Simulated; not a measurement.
# Y2C2I2, PBEsol: a self-consistent calculation at fixed positions

Program: an electronic-structure code (development build), plane waves with its own PAW datasets. The cell is strained, with displaced atoms. It was generated, and needn't be a real material.

## Input

Lengths are in Å, energies in eV and positions fractional. Keys for the starting density, mixing and convergence are left out.

```yaml
crystal:
  lattice:
    - [-0.012507, 3.997582, 0.002076]
    - [3.732482, -2.010396, -0.018512]
    - [0.612953, -0.007336, -10.68297]
  atoms:
    - { symbol: "Y", position: [0.124195, 0.325643, 0.869276] }
    - { symbol: "Y", position: [0.872476, 0.716359, 0.134934] }
    - { symbol: C, position: [0.403428, 0.834665, 0.958817] }
    - { symbol: C, position: [0.568758, 0.131856, 0.01423] }
    - { symbol: I, position: [0.164719, 0.351706, 0.343401] }
    - { symbol: I, position: [0.839854, 0.643994, 0.663656] }
kpoints:
  mp_grid: { grid: [5, 5, 2], shift: [0.0, 0.0, 0.0] }
magnetization:
  spin_polarized: false
scf:
  occupations: { method: fermi_dirac }
hamiltonian:
  pseudopotentials: { kind: paw }
  xc: pbesol
basis:
  ecutwfc: 420
```

## Result

- Free energy: -22952.7060 eV per cell, -3825.4510 eV per atom (its zero depends on the PAW datasets)
- Energy extrapolated to zero smearing: -22952.6842 eV per cell
- Valence electrons: 64
- k-points at the start of the run: 26
- Spin: not polarised

Electrons near each atom are the smooth valence density's integral over a sphere (radii in Å: Y 1.40, C 1.06, I 1.40). The spheres may overlap, only waves up to 11 Å⁻¹ are summed, and the values aren't ionic charges.

| Atom | Electrons |
|---|---|
| Y 1 | 8.99 |
| Y 2 | 8.75 |
| C 3 | 4.28 |
| C 4 | 4.21 |
| I 5 | 15.08 |
| I 6 | 15.11 |

Long-wave Fourier components of the smooth valence density, as its integral over the cell times exp(-iG·r), in electrons:

| h k l | d, Å | Re | Im |
|---|---|---|---|
| 0 0 1 | 10.680 | 3.85 | 0.87 |
| 0 0 2 | 5.340 | -7.31 | 1.68 |
| 0 1 0 | 3.719 | -15.6 | 0.67 |
| 0 1 1 | 3.582 | -0.12 | -0.40 |
| 0 0 3 | 3.560 | 17.7 | 0.10 |
| 1 -1 0 | 3.530 | 8.42 | 0.65 |
| 1 0 0 | 3.512 | 15.9 | -0.52 |
| 0 1 -1 | 3.446 | 15.3 | 2.18 |
| 1 -1 -1 | 3.383 | -15.0 | 2.38 |
| 1 0 1 | 3.365 | -14.3 | 0.08 |
| 1 -1 1 | 3.322 | 3.61 | -1.52 |
| 1 0 -1 | 3.309 | 4.18 | -0.02 |
| 0 1 2 | 3.145 | 32.1 | -1.99 |
| 1 -1 -2 | 2.987 | 19.4 | 2.37 |

This state isn't known to be the ground state.
